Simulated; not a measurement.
# Sn3Rh3Dy2, r2SCAN: a self-consistent calculation at fixed positions

Program: an electronic-structure code (development build), plane waves with its own PAW datasets. The cell is a crystal's, with a point defect. It was generated, and needn't be a real material.

## Input

Lengths are in Å, energies in eV and positions fractional. Keys for the starting density, mixing and convergence are left out.

```yaml
crystal:
  lattice:
    - [3.679076, 6.8036, 0.117541]
    - [-3.863583, 6.910125, 0.177829]
    - [-0.030132, 0.085232, 3.712789]
  atoms:
    - { symbol: Sn, position: [0.730108, 0.271189, 0.520572] }
    - { symbol: Sn, position: [0.254591, 0.994494, 0.506873] }
    - { symbol: Sn, position: [0.9915, 0.743139, 0.515261] }
    - { symbol: Rh, position: [0.003729, 0.999187, 0.994735] }
    - { symbol: Dy, position: [0.589131, 0.99558, 0.001054] }
    - { symbol: Dy, position: [0.008045, 0.412042, 0.998564] }
    - { symbol: Rh, position: [0.327001, 0.329628, 0.491603] }
    - { symbol: Rh, position: [0.674579, 0.658226, 0.500815] }
kpoints:
  mp_grid: { grid: [3, 3, 5], shift: [0.0, 0.0, 0.5] }
magnetization:
  spin_polarized: false
scf:
  occupations: { method: fermi_dirac }
  lower_state_search: standard
hamiltonian:
  pseudopotentials: { kind: paw }
  xc: r2scan
basis:
  ecutwfc: 500
```

## Result

- Free energy: -58592.4696 eV per cell, -7324.0587 eV per atom (its zero depends on the PAW datasets)
- Energy extrapolated to zero smearing: -58592.1502 eV per cell
- Valence electrons: 133
- k-points at the start of the run: 23
- Spin: not polarised

Electrons near each atom are the smooth valence density's integral over a sphere (radii in Å: Sn 1.40, Rh 1.40, Dy 1.40). The spheres may overlap, only waves up to 11 Å⁻¹ are summed, and the values aren't ionic charges.

| Atom | Electrons |
|---|---|
| Sn 1 | 12.22 |
| Sn 2 | 12.32 |
| Sn 3 | 12.30 |
| Rh 4 | 16.34 |
| Dy 5 | 17.85 |
| Dy 6 | 17.89 |
| Rh 7 | 16.18 |
| Rh 8 | 16.16 |

Long-wave Fourier components of the smooth valence density, as its integral over the cell times exp(-iG·r), in electrons:

| h k l | d, Å | Re | Im |
|---|---|---|---|
| 1 1 0 | 6.850 | -20.7 | -0.51 |
| 0 1 0 | 6.682 | 12.3 | -8.83 |
| 1 0 0 | 6.531 | 14.2 | 8.75 |
| 1 2 0 | 3.954 | 22.3 | 0.64 |
| 2 1 0 | 3.860 | 19.4 | 0.36 |
| 1 -1 0 | 3.770 | 3.98 | -6.90 |
| 0 0 1 | 3.710 | -12.2 | 2.45 |
| 2 2 0 | 3.425 | 6.67 | -3.55 |
| 0 2 0 | 3.341 | 11.6 | 14.2 |
| 1 1 1 | 3.324 | -7.15 | 2.42 |
| 0 1 1 | 3.293 | 17.9 | -5.88 |
| 2 0 0 | 3.266 | 8.74 | -14.3 |
| 1 0 1 | 3.237 | 15.3 | 7.20 |
| 1 0 -1 | 3.215 | 17.8 | 4.12 |

This state isn't known to be the ground state.
